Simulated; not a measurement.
# CdBN2, a composed functional: a self-consistent calculation at fixed positions

Program: an electronic-structure code (development build), plane waves with its own PAW datasets. The cell is a known structure type with other elements put in, then strained and with its atoms displaced. It was generated, and needn't be a real material.

## Input

Lengths are in Å, energies in eV and positions fractional. Keys for the starting density, mixing and convergence are left out.

```yaml
crystal:
  lattice:
    - [3.453473, -0.011264, -0.020205]
    - [-1.736491, 3.017228, 0.036548]
    - [-0.021255, -1.965777, 4.756372]
  atoms:
    - { symbol: Cd, position: [0.998957, 0.002203, 0.015832] }
    - { symbol: B, position: [0.492829, 0.997363, 0.495711] }
    - { symbol: "N", position: [0.419904, 0.83404, 0.244132] }
    - { symbol: "N", position: [0.588324, 0.17804, 0.744127] }
kpoints:
  mp_grid: { grid: [6, 6, 4], shift: [0.5, 0.5, 0.0] }
magnetization:
  spin_polarized: false
scf:
  occupations: { method: fermi_dirac }
  lower_state_search: "off"
hamiltonian:
  pseudopotentials: { kind: paw }
  xc: { exchange: { rpbe: 0.66, pbe: 0.34 }, correlation: lda }
basis:
  ecutwfc: 420
```

## Result

- Free energy: -9256.2224 eV per cell, -2314.0556 eV per atom (its zero depends on the PAW datasets)
- Energy extrapolated to zero smearing: -9256.1933 eV per cell
- Valence electrons: 33
- k-points at the start of the run: 72
- Spin: not polarised

Electrons near each atom are the smooth valence density's integral over a sphere (radii in Å: Cd 1.40, B 1.15, N 1.02). The spheres may overlap, only waves up to 11 Å⁻¹ are summed, and the values aren't ionic charges.

| Atom | Electrons |
|---|---|
| Cd 1 | 18.76 |
| B 2 | 5.54 |
| N 3 | 5.29 |
| N 4 | 5.25 |

Long-wave Fourier components of the smooth valence density, as its integral over the cell times exp(-iG·r), in electrons:

| h k l | d, Å | Re | Im |
|---|---|---|---|
| 0 0 1 | 4.773 | 14.6 | -1.70 |
| 1 -1 0 | 2.951 | 6.07 | 0.17 |
| 0 1 -1 | 2.936 | 5.81 | 1.62 |
| 1 0 0 | 2.924 | 5.97 | 0.18 |
| 0 1 0 | 2.793 | 17.1 | -0.28 |
| 1 0 -1 | 2.758 | 17.1 | 1.15 |
| 1 -1 1 | 2.752 | 17.2 | -0.77 |
| 0 0 2 | 2.387 | 6.37 | -2.61 |
| 1 -1 -1 | 2.323 | 8.95 | 1.38 |
| 1 0 1 | 2.292 | 8.97 | -0.98 |
| 0 1 -2 | 2.285 | 8.99 | 2.23 |
| 0 1 1 | 2.094 | 13.2 | -1.15 |
| 1 0 -2 | 2.069 | 12.7 | 1.63 |
| 1 -1 2 | 2.054 | 12.6 | -1.46 |

This state isn't known to be the ground state.
